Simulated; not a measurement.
# Pb2Tb2, PBE: a self-consistent calculation at fixed positions

Program: an electronic-structure code (development build), plane waves with its own PAW datasets. The cell is a known structure type with other elements put in, then strained and with its atoms displaced. It was generated, and needn't be a real material.

## Input

Lengths are in Å, energies in eV and positions fractional. Keys for the starting density, mixing and convergence are left out.

```yaml
crystal:
  lattice:
    - [6.64174, 0.006745, -0.009284]
    - [0.006745, 6.649399, -0.004334]
    - [-0.00754, -0.003519, 5.449279]
  atoms:
    - { symbol: Pb, position: [0.524914, 0.529304, 0.961417] }
    - { symbol: Pb, position: [0.015768, 0.960155, 0.073044] }
    - { symbol: Tb, position: [0.964895, 0.447264, 0.549811] }
    - { symbol: Tb, position: [0.425971, 0.985427, 0.505325] }
kpoints:
  mp_grid: { grid: [3, 3, 4], shift: [0.0, 0.5, 0.0] }
magnetization:
  spin_polarized: false
scf:
  occupations: { method: fermi_dirac }
  lower_state_search: "off"
hamiltonian:
  pseudopotentials: { kind: paw }
  xc: pbe
basis:
  ecutwfc: 420
```

## Result

- Free energy: -43688.4579 eV per cell, -10922.1145 eV per atom (its zero depends on the PAW datasets)
- Energy extrapolated to zero smearing: -43687.5041 eV per cell
- Valence electrons: 66
- k-points at the start of the run: 19
- Spin: not polarised

Electrons near each atom are the smooth valence density's integral over a sphere (radii in Å: Pb 1.40, Tb 1.40). The spheres may overlap, only waves up to 11 Å⁻¹ are summed, and the values aren't ionic charges.

| Atom | Electrons |
|---|---|
| Pb 1 | 11.86 |
| Pb 2 | 11.87 |
| Tb 3 | 16.69 |
| Tb 4 | 16.69 |

Long-wave Fourier components of the smooth valence density, as its integral over the cell times exp(-iG·r), in electrons:

| h k l | d, Å | Re | Im |
|---|---|---|---|
| 0 1 0 | 6.649 | 0.67 | 1.35 |
| 1 0 0 | 6.642 | 1.46 | -3.15 |
| 0 0 1 | 5.449 | -9.49 | 3.07 |
| 1 1 0 | 4.704 | -4.87 | -17.7 |
| 1 -1 0 | 4.694 | -8.12 | -7.14 |
| 1 0 -1 | 4.218 | 0.43 | 6.88 |
| 0 1 -1 | 4.217 | -4.22 | 17.2 |
| 0 1 1 | 4.212 | -0.17 | -3.19 |
| 1 0 1 | 4.207 | -2.75 | 1.22 |
| 1 1 -1 | 3.566 | 33.6 | 17.4 |
| 1 -1 -1 | 3.558 | 41.8 | 6.90 |
| 1 1 1 | 3.556 | 40.8 | 6.15 |
| 1 -1 1 | 3.555 | 38.4 | -4.94 |
| 0 2 0 | 3.325 | 37.1 | 11.0 |

This state isn't known to be the ground state.
